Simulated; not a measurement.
# Ho2Si4C4, PBE: a self-consistent calculation at fixed positions

Program: an electronic-structure code (development build), plane waves with its own PAW datasets. The cell is a known structure type with other elements put in, at an estimated volume. It was generated, and needn't be a real material.

## Input

Lengths are in Å, energies in eV and positions fractional. Keys for the starting density, mixing and convergence are left out.

```yaml
crystal:
  lattice:
    - [5.961758, 0.0, 0.0]
    - [0.0, 5.961758, 0.0]
    - [0.0, 0.0, 3.946788]
  atoms:
    - { symbol: Ho, position: [0.0, 0.0, 0.0] }
    - { symbol: Ho, position: [0.5, 0.5, 0.0] }
    - { symbol: Si, position: [0.3626, 0.8626, 0.5] }
    - { symbol: Si, position: [0.1374, 0.3626, 0.5] }
    - { symbol: Si, position: [0.6374, 0.1374, 0.5] }
    - { symbol: Si, position: [0.8626, 0.6374, 0.5] }
    - { symbol: C, position: [0.162, 0.662, 0.5] }
    - { symbol: C, position: [0.338, 0.162, 0.5] }
    - { symbol: C, position: [0.838, 0.338, 0.5] }
    - { symbol: C, position: [0.662, 0.838, 0.5] }
kpoints:
  mp_grid: { grid: [3, 3, 5], shift: [0.5, 0.5, 0.0] }
magnetization:
  spin_polarized: false
scf:
  occupations: { method: fermi_dirac, width: 0.1447 }
  lower_state_search: "off"
hamiltonian:
  pseudopotentials: { kind: paw }
  xc: pbe
basis:
  ecutwfc: 420
```

## Result

- Free energy: -26178.7228 eV per cell, -2617.8723 eV per atom (its zero depends on the PAW datasets)
- Energy extrapolated to zero smearing: -26177.7554 eV per cell
- Valence electrons: 74
- k-points at the start of the run: 9
- Spin: not polarised

Electrons near each atom are the smooth valence density's integral over a sphere (radii in Å: Ho 1.40, Si 1.40, C 1.06). The spheres may overlap, only waves up to 11 Å⁻¹ are summed, and the values aren't ionic charges.

| Atom | Electrons |
|---|---|
| Ho 1 | 19.05 |
| Ho 2 | 19.05 |
| Si 3 | 4.98 |
| Si 4 | 4.98 |
| Si 5 | 4.98 |
| Si 6 | 4.98 |
| C 7 | 4.28 |
| C 8 | 4.28 |
| C 9 | 4.28 |
| C 10 | 4.28 |

Long-wave Fourier components of the smooth valence density, as its integral over the cell times exp(-iG·r), in electrons:

| h k l | d, Å | Re | Im |
|---|---|---|---|
| 1 1 0 | 4.216 | 25.7 | 0.00 |
| 1 -1 0 | 4.216 | 25.7 | 0.00 |
| 0 0 1 | 3.947 | 12.5 | 0.00 |
| 0 2 0 | 2.981 | 22.0 | 0.00 |
| 2 0 0 | 2.981 | 22.0 | 0.00 |
| 1 1 1 | 2.881 | 30.7 | 0.00 |
| 1 1 -1 | 2.881 | 30.7 | 0.00 |
| 1 -1 1 | 2.881 | 30.7 | 0.00 |
| 1 -1 -1 | 2.881 | 30.7 | 0.00 |
| 1 2 0 | 2.666 | -4.41 | 0.00 |
| 1 -2 0 | 2.666 | 4.41 | 0.00 |
| 2 1 0 | 2.666 | 4.41 | 0.00 |
| 2 -1 0 | 2.666 | -4.41 | 0.00 |
| 0 2 1 | 2.379 | 26.2 | 0.00 |

This state isn't known to be the ground state.
